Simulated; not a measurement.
# Sr2Tl2I2, Hartree-Fock: a self-consistent calculation at fixed positions

Program: an electronic-structure code (development build), plane waves with its own PAW datasets. The cell is a known structure type with other elements put in, then strained and with its atoms displaced. It was generated, and needn't be a real material.

## Input

Lengths are in Å, energies in eV and positions fractional. Keys for the starting density, mixing and convergence are left out.

```yaml
crystal:
  lattice:
    - [4.613876, -0.00546, -0.00844]
    - [-0.00546, 4.624608, -0.004363]
    - [-0.016316, -0.008434, 8.918285]
  atoms:
    - { symbol: Sr, position: [0.020853, 0.514117, 0.246914] }
    - { symbol: Sr, position: [0.526596, 0.991763, 0.833632] }
    - { symbol: Tl, position: [0.060496, 0.071645, 0.03573] }
    - { symbol: Tl, position: [0.517594, 0.469274, 0.036497] }
    - { symbol: I, position: [0.97029, 0.416265, 0.68692] }
    - { symbol: I, position: [0.428535, 0.89783, 0.291484] }
kpoints:
  mp_grid: { grid: [3, 3, 1], shift: [0, 0, 0] }
magnetization:
  spin_polarized: false
scf:
  occupations: { method: gaussian, width: 0.0365 }
hamiltonian:
  pseudopotentials: { kind: paw }
  xc: hf
basis:
  ecutwfc: 420
```

## Result

The hybrid ran on the mesh above. Its free energy and density were then corrected to a 4×4×2 mesh, by adding the change that a PBE run showed between the two meshes.

- Free energy: -44525.7162 eV per cell, -7420.9527 eV per atom (its zero depends on the PAW datasets)
- Valence electrons: 80
- k-points at the start of the run: 5
- Spin: not polarised

Electrons near each atom are the smooth valence density's integral over a sphere (radii in Å: Sr 1.40, Tl 1.40, I 1.40). The spheres may overlap, only waves up to 11 Å⁻¹ are summed, and the values aren't ionic charges.

| Atom | Electrons |
|---|---|
| Sr 1 | 8.27 |
| Sr 2 | 8.12 |
| Tl 3 | 11.66 |
| Tl 4 | 11.63 |
| I 5 | 15.16 |
| I 6 | 15.34 |

Long-wave Fourier components of the smooth valence density, as its integral over the cell times exp(-iG·r), in electrons:

| h k l | d, Å | Re | Im |
|---|---|---|---|
| 0 0 1 | 8.918 | 17.9 | -7.24 |
| 0 1 0 | 4.625 | -1.69 | -3.77 |
| 1 0 0 | 4.614 | 0.68 | -5.61 |
| 0 0 2 | 4.459 | -12.8 | -5.87 |
| 0 1 -1 | 4.109 | -8.26 | 3.37 |
| 1 0 -1 | 4.104 | 4.39 | -12.5 |
| 0 1 1 | 4.102 | 16.0 | -13.0 |
| 1 0 1 | 4.092 | -15.0 | 9.94 |
| 1 -1 0 | 3.270 | -16.3 | 5.30 |
| 1 1 0 | 3.262 | -10.4 | -19.9 |
| 0 1 -2 | 3.213 | 10.7 | -22.2 |
| 1 0 -2 | 3.212 | -4.25 | 17.7 |
| 0 1 2 | 3.207 | -8.62 | 9.31 |
| 1 0 2 | 3.200 | 0.33 | -15.5 |

This state isn't known to be the ground state.
